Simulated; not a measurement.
# Be2O2, r2SCAN: a self-consistent calculation at fixed positions

Program: an electronic-structure code (development build), plane waves with its own PAW datasets. The cell is strained, with displaced atoms. It was generated, and needn't be a real material.

## Input

Lengths are in Å, energies in eV and positions fractional. Keys for the starting density, mixing and convergence are left out.

```yaml
crystal:
  lattice:
    - [2.766153, -0.00233, -0.001945]
    - [-1.385095, 2.39355, 0.002975]
    - [-0.003157, 0.003754, 4.486377]
  atoms:
    - { symbol: Be, position: [0.353305, 0.677897, 0.012948] }
    - { symbol: Be, position: [0.683492, 0.357271, 0.499139] }
    - { symbol: O, position: [0.330759, 0.660086, 0.374428] }
    - { symbol: O, position: [0.656601, 0.328004, 0.879054] }
kpoints:
  mp_grid: { grid: [7, 7, 4], shift: [0.0, 0.0, 0.5] }
magnetization:
  spin_polarized: false
scf:
  occupations: { method: gaussian, width: 0.1026 }
  lower_state_search: "off"
hamiltonian:
  pseudopotentials: { kind: paw }
  xc: r2scan
basis:
  ecutwfc: 500
```

## Result

- Free energy: -1330.3604 eV per cell, -332.5901 eV per atom (its zero depends on the PAW datasets)
- Energy extrapolated to zero smearing: -1330.3604 eV per cell
- Valence electrons: 16
- k-points at the start of the run: 98
- Spin: not polarised

Electrons near each atom are the smooth valence density's integral over a sphere (radii in Å: Be 1.31, O 0.95). The spheres may overlap, only waves up to 11 Å⁻¹ are summed, and the values aren't ionic charges.

| Atom | Electrons |
|---|---|
| Be 1 | 3.99 |
| Be 2 | 3.83 |
| O 3 | 5.94 |
| O 4 | 5.90 |

Long-wave Fourier components of the smooth valence density, as the integral over the cell of the density times exp(-iG·r), in electrons:

| h k l | d, Å | Re | Im |
|---|---|---|---|
| 0 0 1 | 4.486 | 0.13 | -0.19 |
| 1 -1 0 | 2.397 | -3.89 | 0.01 |
| 1 0 0 | 2.393 | -4.25 | -0.15 |
| 0 1 0 | 2.392 | -4.13 | -0.11 |
| 0 0 2 | 2.243 | 0.50 | 7.15 |
| 1 -1 -1 | 2.116 | -4.14 | -4.02 |
| 0 1 1 | 2.112 | 4.19 | -3.69 |
| 1 -1 1 | 2.112 | 4.09 | -3.90 |
| 1 0 -1 | 2.112 | 3.76 | 3.95 |
| 1 0 1 | 2.111 | -4.21 | 3.72 |
| 0 1 -1 | 2.110 | -3.87 | -4.09 |
| 1 -1 -2 | 1.639 | -0.03 | 1.94 |
| 0 1 2 | 1.638 | 0.02 | -2.30 |
| 1 0 -2 | 1.637 | -0.15 | 2.36 |

This state isn't known to be the ground state.
